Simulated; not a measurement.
# Zn2Al4O8, a composed functional: a self-consistent calculation at fixed positions

Program: an electronic-structure code (development build), plane waves with its own PAW datasets. The cell is strained, with displaced atoms. It was generated, and needn't be a real material.

## Input

Lengths are in Å, energies in eV and positions fractional. Keys for the starting density, mixing and convergence are left out.

```yaml
crystal:
  lattice:
    - [-0.009695, 4.090652, 4.131642]
    - [4.155759, -0.026296, 4.148242]
    - [4.149721, 4.101216, -0.020259]
  atoms:
    - { symbol: Zn, position: [0.135215, 0.118625, 0.128311] }
    - { symbol: Zn, position: [0.866917, 0.878555, 0.877774] }
    - { symbol: Al, position: [0.487757, 0.507003, 0.504217] }
    - { symbol: Al, position: [0.998946, 0.498579, 0.498404] }
    - { symbol: Al, position: [0.494974, 0.506494, 0.001533] }
    - { symbol: Al, position: [0.495275, 0.001007, 0.499602] }
    - { symbol: O, position: [0.265422, 0.264651, 0.264907] }
    - { symbol: O, position: [0.290246, 0.740842, 0.732226] }
    - { symbol: O, position: [0.259938, 0.265638, 0.704614] }
    - { symbol: O, position: [0.732346, 0.289459, 0.742438] }
    - { symbol: O, position: [0.712471, 0.268078, 0.256732] }
    - { symbol: O, position: [0.741442, 0.734889, 0.729881] }
    - { symbol: O, position: [0.259421, 0.698644, 0.265342] }
    - { symbol: O, position: [0.739621, 0.745247, 0.282463] }
kpoints:
  mp_grid: { grid: [4, 4, 4], shift: [0.0, 0.0, 0.5] }
magnetization:
  spin_polarized: false
scf:
  occupations: { method: fermi_dirac }
  lower_state_search: "off"
hamiltonian:
  pseudopotentials: { kind: paw }
  xc: { exchange: pbe, correlation: lda }
basis:
  ecutwfc: 420
```

## Result

- Free energy: -13527.0696 eV per cell, -966.2193 eV per atom (its zero depends on the PAW datasets)
- Energy extrapolated to zero smearing: -13527.0696 eV per cell
- Valence electrons: 84
- k-points at the start of the run: 32
- Spin: not polarised

Electrons near each atom are the smooth valence density's integral over a sphere (radii in Å: Zn 1.40, Al 1.40, O 0.95). The spheres may overlap, only waves up to 11 Å⁻¹ are summed, and the values aren't ionic charges.

| Atom | Electrons |
|---|---|
| Zn 1 | 11.59 |
| Zn 2 | 11.74 |
| Al 3 | 3.22 |
| Al 4 | 3.44 |
| Al 5 | 3.36 |
| Al 6 | 3.33 |
| O 7 | 5.87 |
| O 8 | 5.86 |
| O 9 | 5.86 |
| O 10 | 5.84 |
| O 11 | 5.82 |
| O 12 | 5.85 |
| O 13 | 5.88 |
| O 14 | 5.84 |

Long-wave Fourier components of the smooth valence density, as the integral over the cell of the density times exp(-iG·r), in electrons:

| h k l | d, Å | Re | Im |
|---|---|---|---|
| 0 1 0 | 4.798 | 6.11 | 0.12 |
| 0 0 1 | 4.789 | 5.91 | -0.41 |
| 1 0 0 | 4.772 | 5.49 | -0.20 |
| 1 1 1 | 4.757 | -5.22 | 0.32 |
| 0 1 1 | 4.158 | 0.50 | -0.06 |
| 1 1 0 | 4.150 | -0.63 | 0.82 |
| 1 0 1 | 4.109 | -1.14 | 0.84 |
| 1 0 -1 | 2.938 | 17.5 | 1.08 |
| 1 2 1 | 2.936 | -18.0 | 1.28 |
| 0 1 -1 | 2.933 | 17.6 | -0.11 |
| 1 -1 0 | 2.928 | 17.7 | -0.15 |
| 1 1 2 | 2.917 | -17.8 | 0.64 |
| 2 1 1 | 2.907 | -17.5 | -0.57 |
| 0 2 1 | 2.508 | -8.99 | -0.21 |

This state isn't known to be the ground state.
